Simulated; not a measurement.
# Cu2Pt2Se4, PBE: a self-consistent calculation at fixed positions

Program: an electronic-structure code (development build), plane waves with its own PAW datasets. The cell is a known structure type with other elements put in, at an estimated volume. It was generated, and needn't be a real material.

## Input

Lengths are in Å, energies in eV and positions fractional. Keys for the starting density, mixing and convergence are left out.

```yaml
crystal:
  lattice:
    - [0.0, 5.646825, 0.0]
    - [5.646825, 0.0, 0.0]
    - [2.823412, 2.823412, -5.540201]
  atoms:
    - { symbol: Cu, position: [0.0, 0.0, 0.0] }
    - { symbol: Cu, position: [0.75, 0.25, 0.5] }
    - { symbol: Pt, position: [0.5, 0.5, 0.0] }
    - { symbol: Pt, position: [0.25, 0.75, 0.5] }
    - { symbol: Se, position: [0.375, 0.37562, 0.75] }
    - { symbol: Se, position: [0.62438, 0.125, 0.25] }
    - { symbol: Se, position: [0.875, 0.87438, 0.75] }
    - { symbol: Se, position: [0.12562, 0.625, 0.25] }
kpoints:
  mp_grid: { grid: [4, 4, 3], shift: [0.0, 0.0, 0.5] }
magnetization:
  spin_polarized: false
scf:
  occupations: { method: fermi_dirac }
  lower_state_search: "off"
hamiltonian:
  pseudopotentials: { kind: paw }
  xc: pbe
basis:
  ecutwfc: 420
```

## Result

- Free energy: -60173.2201 eV per cell, -7521.6525 eV per atom (its zero depends on the PAW datasets)
- Energy extrapolated to zero smearing: -60173.1111 eV per cell
- Valence electrons: 138
- k-points at the start of the run: 17
- Spin: not polarised

Electrons near each atom are the smooth valence density's integral over a sphere (radii in Å: Cu 1.40, Pt 1.40, Se 1.40). The spheres may overlap, only waves up to 11 Å⁻¹ are summed, and the values aren't ionic charges.

| Atom | Electrons |
|---|---|
| Cu 1 | 18.54 |
| Cu 2 | 18.54 |
| Pt 3 | 17.03 |
| Pt 4 | 17.03 |
| Se 5 | 15.15 |
| Se 6 | 15.15 |
| Se 7 | 15.15 |
| Se 8 | 15.15 |

Long-wave Fourier components of the smooth valence density, as its integral over the cell times exp(-iG·r), in electrons:

| h k l | d, Å | Re | Im |
|---|---|---|---|
| 0 1 0 | 5.031 | 2.17 | -2.17 |
| 0 1 1 | 5.031 | 2.17 | 2.17 |
| 1 0 0 | 5.031 | 2.17 | 2.17 |
| 1 0 1 | 5.031 | 2.17 | -2.17 |
| 1 -1 1 | 3.239 | 53.1 | 45.3 |
| 1 -1 -1 | 3.239 | 53.1 | -45.3 |
| 1 1 0 | 3.239 | 53.1 | 45.3 |
| 1 1 2 | 3.239 | 53.1 | -45.3 |
| 0 1 2 | 3.091 | 3.72 | -3.72 |
| 0 1 -1 | 3.091 | 3.72 | 3.72 |
| 1 0 2 | 3.091 | 3.72 | 3.72 |
| 1 0 -1 | 3.091 | 3.72 | -3.72 |
| 0 2 1 | 2.823 | 7.03 | 0.00 |
| 2 0 1 | 2.823 | 7.03 | 0.00 |

This state isn't known to be the ground state.
